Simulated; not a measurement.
# SrGaHSi, HSE06: a self-consistent calculation at fixed positions

Program: an electronic-structure code (development build), plane waves with its own PAW datasets. The cell is strained, with displaced atoms. It was generated, and needn't be a real material.

## Input

Lengths are in Å, energies in eV and positions fractional. Keys for the starting density, mixing and convergence are left out.

```yaml
crystal:
  lattice:
    - [2.176401, 3.614334, 0.040984]
    - [-1.997507, 3.51105, -0.017435]
    - [0.069779, 0.01624, 4.780055]
  atoms:
    - { symbol: Sr, position: [0.998735, 0.01365, 0.006771] }
    - { symbol: Ga, position: [0.622539, 0.652409, 0.51363] }
    - { symbol: H, position: [0.624196, 0.66257, 0.917188] }
    - { symbol: Si, position: [0.296388, 0.349846, 0.415512] }
kpoints:
  mp_grid: { grid: [3, 3, 3], shift: [0, 0, 0] }
magnetization:
  spin_polarized: false
scf:
  occupations: { method: fermi_dirac }
hamiltonian:
  pseudopotentials: { kind: paw }
  xc: hse06
basis:
  ecutwfc: 420
```

## Result

The hybrid ran on the mesh above. Its free energy and density were then corrected to a 5×5×4 mesh, by adding the change that a PBE run showed between the two meshes.

- Free energy: -7983.8650 eV per cell, -1995.9663 eV per atom (its zero depends on the PAW datasets)
- Valence electrons: 28
- k-points at the start of the run: 14
- Spin: not polarised

Electrons near each atom are the smooth valence density's integral over a sphere (radii in Å: Sr 1.40, Ga 1.40, H 0.66, Si 1.40). The spheres may overlap, only waves up to 11 Å⁻¹ are summed, and the values aren't ionic charges.

| Atom | Electrons |
|---|---|
| Sr 1 | 8.10 |
| Ga 2 | 12.22 |
| H 3 | 0.66 |
| Si 4 | 3.46 |

Long-wave Fourier components of the smooth valence density, as its integral over the cell times exp(-iG·r), in electrons:

| h k l | d, Å | Re | Im |
|---|---|---|---|
| 0 0 1 | 4.779 | -5.33 | -0.20 |
| 1 0 0 | 3.678 | -2.65 | 5.84 |
| 1 1 0 | 3.559 | 2.72 | -9.63 |
| 0 1 0 | 3.522 | -1.62 | 6.90 |
| 1 0 1 | 2.955 | 9.46 | -5.75 |
| 1 0 -1 | 2.876 | 11.8 | -4.06 |
| 0 1 -1 | 2.864 | 10.9 | -5.90 |
| 1 1 1 | 2.862 | 7.55 | 7.07 |
| 1 1 -1 | 2.847 | 4.55 | 7.19 |
| 0 1 1 | 2.807 | 8.05 | -6.89 |
| 0 0 2 | 2.389 | 11.6 | -0.78 |
| 2 1 0 | 2.108 | 8.82 | 4.42 |
| 1 -1 0 | 2.084 | 10.1 | 1.71 |
| 1 0 2 | 2.030 | -2.25 | 5.38 |

This state isn't known to be the ground state.
